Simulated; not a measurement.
# Se2NdV, PBE +U: a self-consistent calculation at fixed positions

Program: an electronic-structure code (development build), plane waves with its own PAW datasets. The cell is a known structure type with other elements put in, at an estimated volume. It was generated, and needn't be a real material.

## Input

Lengths are in Å, energies in eV and positions fractional. Keys for the starting density, mixing and convergence are left out.

```yaml
crystal:
  lattice:
    - [3.79265073, 0.0, 0.0]
    - [-1.89632487, 3.28453598, 0.0]
    - [0.0, 0.0, 6.88686408]
  atoms:
    - { symbol: Se, position: [0.3333, 0.6667, 0.235] }
    - { symbol: Se, position: [0.6667, 0.3333, 0.765] }
    - { symbol: Nd, position: [0.0, 0.0, 0.5] }
    - { symbol: V, position: [0.0, 0.0, 0.0] }
kpoints:
  mp_grid: { grid: [6, 6, 3], shift: [0.0, 0.0, 0.0] }
magnetization:
  spin_polarized: true
scf:
  occupations: { method: cold, width: 0.0193 }
hamiltonian:
  pseudopotentials: { kind: paw }
  xc: pbe
  hubbard: { projectors: atomic, sites: [{ species: V, l: d, u_eff: 5.26 }] }
basis:
  ecutwfc: 420
```

## Result

- Free energy: -21182.8942 eV per cell, -5295.7236 eV per atom (its zero depends on the PAW datasets)
- Energy extrapolated to zero smearing: -21182.8943 eV per cell
- Valence electrons: 59
- k-points at the start of the run: 34
- Spin: collinear
- Total spin moment of the cell: about 6.9 μB

Electrons near each atom are the smooth valence density's integral over a sphere (radii in Å: Se 1.40, Nd 1.40, V 1.40). The spheres may overlap, only waves up to 11 Å⁻¹ are summed, and the values aren't ionic charges. The spin moments are the program's own, from other spheres that don't overlap.

| Atom | Electrons | Spin moment, μB |
|---|---|---|
| Se 1 | 15.29 | -0.09 |
| Se 2 | 15.29 | -0.09 |
| Nd 3 | 11.75 | 3.40 |
| V 4 | 11.85 | 2.77 |

Eigenvalues of the Hubbard occupation matrices (spin up; spin down):

- V 4 3d: 0.35 0.35 0.97 0.99 0.99; 0.04 0.04 0.04 0.18 0.18

Long-wave Fourier components of the smooth valence density, as its integral over the cell times exp(-iG·r), in electrons:

| h k l | d, Å | Re | Im |
|---|---|---|---|
| 0 0 1 | 6.887 | 2.65 | 0.00 |
| 0 0 2 | 3.443 | -6.53 | 0.00 |
| 0 1 0 | 3.284 | 4.67 | 0.00 |
| 1 0 0 | 3.284 | 4.67 | 0.00 |
| 1 -1 0 | 3.284 | 4.66 | 0.00 |
| 0 1 1 | 2.965 | 19.4 | 0.00 |
| 0 1 -1 | 2.965 | -18.0 | 0.00 |
| 1 0 1 | 2.965 | -18.0 | 0.00 |
| 1 0 -1 | 2.965 | 19.4 | 0.00 |
| 1 -1 1 | 2.965 | 19.4 | 0.00 |
| 1 -1 -1 | 2.965 | -18.0 | 0.00 |
| 0 1 2 | 2.377 | 23.5 | 0.00 |
| 0 1 -2 | 2.377 | 17.7 | 0.00 |
| 1 0 2 | 2.377 | 17.7 | 0.00 |

This state isn't known to be the ground state. An open f shell has many self-consistent states, and a run often ends in a higher one.
